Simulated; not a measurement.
# SiGe, a composed functional: a self-consistent calculation at fixed positions

Program: an electronic-structure code (development build), plane waves with its own PAW datasets. The cell is a known structure type with other elements put in, then strained and with its atoms displaced. It was generated, and needn't be a real material.

## Input

Lengths are in Å, energies in eV and positions fractional. Keys for the starting density, mixing and convergence are left out.

```yaml
crystal:
  lattice:
    - [0.139375, 2.524709, 2.523354]
    - [2.486024, 0.105643, 2.557086]
    - [2.558359, 2.630776, 0.033308]
  atoms:
    - { symbol: Si, position: [0.97236, 0.038267, 0.997018] }
    - { symbol: Ge, position: [0.257303, 0.286632, 0.263899] }
kpoints:
  mp_grid: { grid: [6, 6, 6], shift: [0.5, 0.5, 0.5] }
magnetization:
  spin_polarized: false
scf:
  occupations: { method: cold, width: 0.0255 }
  lower_state_search: "off"
hamiltonian:
  pseudopotentials: { kind: paw }
  xc: { exchange: pbe, correlation: lda }
basis:
  ecutwfc: 420
```

## Result

- Free energy: -4978.0801 eV per cell, -2489.0401 eV per atom (its zero depends on the PAW datasets)
- Energy extrapolated to zero smearing: -4978.0801 eV per cell
- Valence electrons: 18
- k-points at the start of the run: 108
- Spin: not polarised

Electrons near each atom are the smooth valence density's integral over a sphere (radii in Å: Si 1.40, Ge 1.40). The spheres may overlap, only waves up to 11 Å⁻¹ are summed, and the values aren't ionic charges.

| Atom | Electrons |
|---|---|
| Si 1 | 4.44 |
| Ge 2 | 14.04 |

Long-wave Fourier components of the smooth valence density, as its integral over the cell times exp(-iG·r), in electrons:

| h k l | d, Å | Re | Im |
|---|---|---|---|
| 1 1 1 | 2.994 | 4.67 | 9.11 |
| 0 0 1 | 2.940 | 0.31 | -9.69 |
| 0 1 0 | 2.828 | -1.18 | -9.48 |
| 1 0 0 | 2.776 | 0.51 | -9.21 |
| 1 1 0 | 2.523 | -7.78 | 2.38 |
| 1 0 1 | 2.518 | -8.05 | 1.29 |
| 0 1 1 | 2.445 | -7.60 | 2.55 |
| 1 1 2 | 1.834 | 6.06 | -2.96 |
| 0 1 -1 | 1.784 | 6.40 | -0.90 |
| 2 1 1 | 1.780 | 5.94 | -2.63 |
| 1 2 1 | 1.780 | 5.40 | -3.67 |
| 1 0 -1 | 1.733 | 6.21 | 0.24 |
| 1 -1 0 | 1.684 | 5.94 | 1.06 |
| 2 1 2 | 1.555 | -3.00 | -5.01 |

This state isn't known to be the ground state.
